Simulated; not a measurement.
# Mg2S4O8, PBEsol: a self-consistent calculation at fixed positions

Program: an electronic-structure code (development build), plane waves with its own PAW datasets. The cell is a known structure type with other elements put in, at an estimated volume, with no exact symmetry. It was generated, and needn't be a real material.

## Input

Lengths are in Å, energies in eV and positions fractional. Keys for the starting density, mixing and convergence are left out.

```yaml
crystal:
  lattice:
    - [-0.1135062, 4.26715689, 4.26285029]
    - [4.28912919, -0.14250145, 4.29184455]
    - [4.24058378, 4.24760673, -0.09395604]
  atoms:
    - { symbol: Mg, position: [0.972518, 0.024884, 0.993984] }
    - { symbol: Mg, position: [0.243511, 0.244448, 0.263806] }
    - { symbol: S, position: [0.602801, 0.620851, 0.624032] }
    - { symbol: S, position: [0.105366, 0.642447, 0.625578] }
    - { symbol: S, position: [0.644865, 0.61488, 0.110063] }
    - { symbol: S, position: [0.628219, 0.126326, 0.628415] }
    - { symbol: O, position: [0.392098, 0.387408, 0.364308] }
    - { symbol: O, position: [0.426199, 0.848255, 0.866597] }
    - { symbol: O, position: [0.426096, 0.367006, 0.831336] }
    - { symbol: O, position: [0.879236, 0.385629, 0.857123] }
    - { symbol: O, position: [0.833197, 0.397836, 0.410199] }
    - { symbol: O, position: [0.864958, 0.881283, 0.852574] }
    - { symbol: O, position: [0.429616, 0.81851, 0.379945] }
    - { symbol: O, position: [0.900462, 0.818656, 0.407307] }
kpoints:
  mp_grid: { grid: [4, 4, 4], shift: [0.0, 0.5, 0.0] }
magnetization:
  spin_polarized: false
scf:
  occupations: { method: fermi_dirac }
  lower_state_search: "off"
hamiltonian:
  pseudopotentials: { kind: paw }
  xc: pbesol
total_charge: 2
basis:
  ecutwfc: 420
```

## Result

- Free energy: -11853.3379 eV per cell, -846.6670 eV per atom (its zero depends on the PAW datasets)
- Energy extrapolated to zero smearing: -11853.2852 eV per cell
- Valence electrons: 90
- k-points at the start of the run: 32
- Spin: not polarised

Electrons near each atom are the smooth valence density's integral over a sphere (radii in Å: Mg 1.40, S 1.32, O 0.95). The spheres may overlap, only waves up to 11 Å⁻¹ are summed, and the values aren't ionic charges.

| Atom | Electrons |
|---|---|
| Mg 1 | 9.57 |
| Mg 2 | 9.20 |
| S 3 | 5.56 |
| S 4 | 5.13 |
| S 5 | 5.06 |
| S 6 | 5.11 |
| O 7 | 5.49 |
| O 8 | 5.49 |
| O 9 | 5.57 |
| O 10 | 5.54 |
| O 11 | 5.57 |
| O 12 | 5.57 |
| O 13 | 5.57 |
| O 14 | 5.54 |

Long-wave Fourier components of the smooth valence density, as its integral over the cell times exp(-iG·r), in electrons:

| h k l | d, Å | Re | Im |
|---|---|---|---|
| 0 1 0 | 5.077 | -1.81 | -0.30 |
| 1 0 0 | 5.033 | -0.96 | 4.35 |
| 0 0 1 | 5.002 | -1.56 | 1.76 |
| 1 1 1 | 4.859 | 1.35 | 2.41 |
| 1 0 1 | 4.325 | -2.73 | 2.19 |
| 1 1 0 | 4.323 | 1.09 | -0.61 |
| 0 1 1 | 4.319 | 3.76 | -0.36 |
| 1 -1 0 | 3.115 | 14.8 | 1.24 |
| 0 1 -1 | 3.103 | 15.0 | -3.55 |
| 1 0 -1 | 3.080 | 15.4 | 1.16 |
| 1 2 1 | 3.031 | 14.0 | -0.92 |
| 2 1 1 | 3.014 | 14.1 | -2.13 |
| 1 1 2 | 3.000 | 14.3 | -3.46 |
| 1 -1 1 | 2.652 | 6.76 | -5.28 |

This state isn't known to be the ground state.
